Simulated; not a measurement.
# Ge2Rh2, a composed functional: a self-consistent calculation at fixed positions

Program: an electronic-structure code (development build), plane waves with its own PAW datasets. The cell is a known structure type with other elements put in, at an estimated volume. It was generated, and needn't be a real material.

## Input

Lengths are in Å, energies in eV and positions fractional. Keys for the starting density, mixing and convergence are left out.

```yaml
crystal:
  lattice:
    - [3.68530492, 0.0, 0.0]
    - [1.84265246, -4.94455998, 0.0]
    - [0.0, 0.0, -3.79827006]
  atoms:
    - { symbol: Ge, position: [0.3986, 0.2028, 0.75] }
    - { symbol: Ge, position: [0.6014, 0.7972, 0.25] }
    - { symbol: Rh, position: [0.1443, 0.7114, 0.75] }
    - { symbol: Rh, position: [0.8557, 0.2886, 0.25] }
kpoints:
  mp_grid: { grid: [5, 4, 5], shift: [0.5, 0.0, 0.5] }
magnetization:
  spin_polarized: false
scf:
  occupations: { method: gaussian, width: 0.0504 }
  lower_state_search: "off"
hamiltonian:
  pseudopotentials: { kind: paw }
  xc:
    exchange: { pbe: { weight: 1.0, kappa: 1.133, mu: 0.1213 } }
    correlation: lda
basis:
  ecutwfc: 420
```

## Result

- Free energy: -21327.1592 eV per cell, -5331.7898 eV per atom (its zero depends on the PAW datasets)
- Energy extrapolated to zero smearing: -21327.1582 eV per cell
- Valence electrons: 62
- k-points at the start of the run: 33
- Spin: not polarised

Electrons near each atom are the smooth valence density's integral over a sphere (radii in Å: Ge 1.40, Rh 1.40). The spheres may overlap, only waves up to 11 Å⁻¹ are summed, and the values aren't ionic charges.

| Atom | Electrons |
|---|---|
| Ge 1 | 12.95 |
| Ge 2 | 12.95 |
| Rh 3 | 16.18 |
| Rh 4 | 16.18 |

Long-wave Fourier components of the smooth valence density, as its integral over the cell times exp(-iG·r), in electrons:

| h k l | d, Å | Re | Im |
|---|---|---|---|
| 0 1 0 | 4.945 | 0.09 | 0.00 |
| 1 0 0 | 3.453 | -1.95 | 0.00 |
| 1 1 0 | 3.453 | -1.95 | 0.00 |
| 0 1 1 | 3.012 | -2.46 | 0.00 |
| 0 1 -1 | 3.012 | 2.46 | 0.00 |
| 1 0 1 | 2.555 | 24.9 | 0.00 |
| 1 0 -1 | 2.555 | -24.9 | 0.00 |
| 1 1 1 | 2.555 | -24.9 | 0.00 |
| 1 1 -1 | 2.555 | 24.9 | 0.00 |
| 0 2 0 | 2.472 | -29.9 | 0.00 |
| 1 2 0 | 2.457 | -10.4 | 0.00 |
| 1 -1 0 | 2.457 | -10.4 | 0.00 |
| 0 2 1 | 2.072 | 14.9 | 0.00 |
| 0 2 -1 | 2.072 | -14.9 | 0.00 |

This state isn't known to be the ground state.
